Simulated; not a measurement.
# Cs2Lu2Cd2Se6, r2SCAN: a self-consistent calculation at fixed positions

Program: an electronic-structure code (development build), plane waves with its own PAW datasets. The cell is a known structure type with other elements put in, at an estimated volume, with no exact symmetry. It was generated, and needn't be a real material.

## Input

Lengths are in Å, energies in eV and positions fractional. Keys for the starting density, mixing and convergence are left out.

```yaml
crystal:
  lattice:
    - [4.33232681, 0.08298621, -0.04470472]
    - [2.00892085, -8.05416355, 0.01771359]
    - [0.11741597, 0.05553735, -10.89188411]
  atoms:
    - { symbol: Cs, position: [0.752641, 0.514531, 0.254644] }
    - { symbol: Cs, position: [0.252177, 0.506787, 0.753016] }
    - { symbol: Lu, position: [0.958511, 0.016787, 0.503034] }
    - { symbol: Lu, position: [0.002014, 0.990101, 0.997174] }
    - { symbol: Cd, position: [0.449794, 0.079518, 0.245999] }
    - { symbol: Cd, position: [0.54268, 0.915095, 0.750233] }
    - { symbol: Se, position: [0.382164, 0.245178, 0.463528] }
    - { symbol: Se, position: [0.662335, 0.753008, 0.960409] }
    - { symbol: Se, position: [0.622579, 0.752048, 0.548559] }
    - { symbol: Se, position: [0.345773, 0.252825, 0.035359] }
    - { symbol: Se, position: [0.049219, 0.869575, 0.248381] }
    - { symbol: Se, position: [0.926241, 0.131578, 0.749494] }
kpoints:
  mp_grid: { grid: [4, 3, 2], shift: [0.0, 0.0, 0.5] }
magnetization:
  spin_polarized: false
scf:
  occupations: { method: fermi_dirac, width: 0.037 }
  lower_state_search: "off"
hamiltonian:
  pseudopotentials: { kind: paw }
  xc: r2scan
basis:
  ecutwfc: 500
```

## Result

- Free energy: -90282.2401 eV per cell, -7523.5200 eV per atom (its zero depends on the PAW datasets)
- Energy extrapolated to zero smearing: -90282.2401 eV per cell
- Valence electrons: 204
- k-points at the start of the run: 12
- Spin: not polarised

Electrons near each atom are the smooth valence density's integral over a sphere (radii in Å: Cs 1.40, Lu 1.40, Cd 1.40, Se 1.40). The spheres may overlap, only waves up to 11 Å⁻¹ are summed, and the values aren't ionic charges.

| Atom | Electrons |
|---|---|
| Cs 1 | 6.68 |
| Cs 2 | 6.70 |
| Lu 3 | 22.65 |
| Lu 4 | 22.66 |
| Cd 5 | 18.69 |
| Cd 6 | 18.76 |
| Se 7 | 15.06 |
| Se 8 | 15.09 |
| Se 9 | 15.06 |
| Se 10 | 15.00 |
| Se 11 | 15.08 |
| Se 12 | 15.09 |

Long-wave Fourier components of the smooth valence density, as its integral over the cell times exp(-iG·r), in electrons:

| h k l | d, Å | Re | Im |
|---|---|---|---|
| 0 0 1 | 10.890 | 0.81 | 2.44 |
| 0 1 0 | 8.091 | 85.2 | 0.47 |
| 0 1 -1 | 6.524 | 10.7 | 3.31 |
| 0 1 1 | 6.465 | -10.6 | 4.32 |
| 0 0 2 | 5.445 | 17.6 | -1.90 |
| 0 1 -2 | 4.537 | 4.10 | -2.19 |
| 0 1 2 | 4.498 | 6.05 | -4.56 |
| 1 0 0 | 4.223 | -0.57 | 6.72 |
| 1 1 0 | 4.143 | -8.37 | 5.64 |
| 0 2 0 | 4.045 | 10.9 | -1.89 |
| 1 0 1 | 3.968 | -14.3 | -6.54 |
| 1 0 -1 | 3.907 | 23.7 | -4.43 |
| 1 1 1 | 3.895 | 12.8 | 0.37 |
| 1 1 -1 | 3.850 | -20.0 | -2.44 |

This state isn't known to be the ground state.
